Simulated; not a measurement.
# B2Be4O6F2, a composed functional: a self-consistent calculation at fixed positions

Program: an electronic-structure code (development build), plane waves with its own PAW datasets. The cell is strained, with displaced atoms. It was generated, and needn't be a real material.

## Input

Lengths are in Å, energies in eV and positions fractional. Keys for the starting density, mixing and convergence are left out.

```yaml
crystal:
  lattice:
    - [4.448911, 0.029596, 0.050097]
    - [-2.198824, 3.849223, -0.049573]
    - [-2.122106, 1.220184, 8.271479]
  atoms:
    - { symbol: B, position: [0.740284, 0.246829, 0.249864] }
    - { symbol: B, position: [0.252746, 0.756198, 0.744197] }
    - { symbol: Be, position: [0.44254, 0.572262, 0.307567] }
    - { symbol: Be, position: [0.050668, 0.926951, 0.192522] }
    - { symbol: Be, position: [0.574139, 0.434542, 0.683303] }
    - { symbol: Be, position: [0.938643, 0.055266, 0.811416] }
    - { symbol: O, position: [0.053644, 0.237565, 0.250494] }
    - { symbol: O, position: [0.739682, 0.567515, 0.232245] }
    - { symbol: O, position: [0.447272, 0.934989, 0.253018] }
    - { symbol: O, position: [0.934379, 0.753361, 0.746563] }
    - { symbol: O, position: [0.255896, 0.43353, 0.746878] }
    - { symbol: O, position: [0.543244, 0.042858, 0.746127] }
    - { symbol: F, position: [0.516439, 0.506396, 0.505579] }
    - { symbol: F, position: [0.004792, 0.009915, 0.004358] }
kpoints:
  mp_grid: { grid: [5, 5, 2], shift: [0.5, 0.5, 0.0] }
magnetization:
  spin_polarized: false
scf:
  occupations: { method: cold, width: 0.1317 }
  lower_state_search: "off"
hamiltonian:
  pseudopotentials: { kind: paw }
  xc: { exchange: rpbe, correlation: pbe }
basis:
  ecutwfc: 420
```

## Result

- Free energy: -5742.7549 eV per cell, -410.1968 eV per atom (its zero depends on the PAW datasets)
- Energy extrapolated to zero smearing: -5742.7549 eV per cell
- Valence electrons: 64
- k-points at the start of the run: 26
- Spin: not polarised

Electrons near each atom are the smooth valence density's integral over a sphere (radii in Å: B 1.15, Be 1.31, O 0.95, F 0.96). The spheres may overlap, only waves up to 11 Å⁻¹ are summed, and the values aren't ionic charges.

| Atom | Electrons |
|---|---|
| B 1 | 5.17 |
| B 2 | 5.33 |
| Be 3 | 4.55 |
| Be 4 | 5.13 |
| Be 5 | 5.28 |
| Be 6 | 4.58 |
| O 7 | 5.99 |
| O 8 | 6.03 |
| O 9 | 6.03 |
| O 10 | 6.01 |
| O 11 | 5.96 |
| O 12 | 6.07 |
| F 13 | 6.85 |
| F 14 | 6.83 |

Long-wave Fourier components of the smooth valence density, as the integral over the cell of the density times exp(-iG·r), in electrons:

| h k l | d, Å | Re | Im |
|---|---|---|---|
| 0 0 1 | 8.303 | 0.02 | 0.09 |
| 0 0 2 | 4.151 | -25.0 | -2.61 |
| 1 0 0 | 3.839 | -0.81 | 0.60 |
| 0 1 0 | 3.825 | 0.90 | 0.70 |
| 1 -1 -1 | 3.773 | -0.23 | 0.14 |
| 1 -1 0 | 3.690 | 9.84 | 0.21 |
| 1 0 -1 | 3.688 | 7.76 | 0.25 |
| 0 1 1 | 3.677 | 7.83 | -0.92 |
| 1 0 1 | 3.311 | 17.4 | -0.56 |
| 0 1 -1 | 3.302 | 15.9 | -0.01 |
| 1 -1 -2 | 3.227 | 16.1 | 0.54 |
| 1 -1 1 | 3.076 | 1.04 | 0.04 |
| 1 0 -2 | 3.040 | -0.28 | 0.35 |
| 0 1 2 | 3.034 | -0.44 | 0.38 |

This state isn't known to be the ground state.
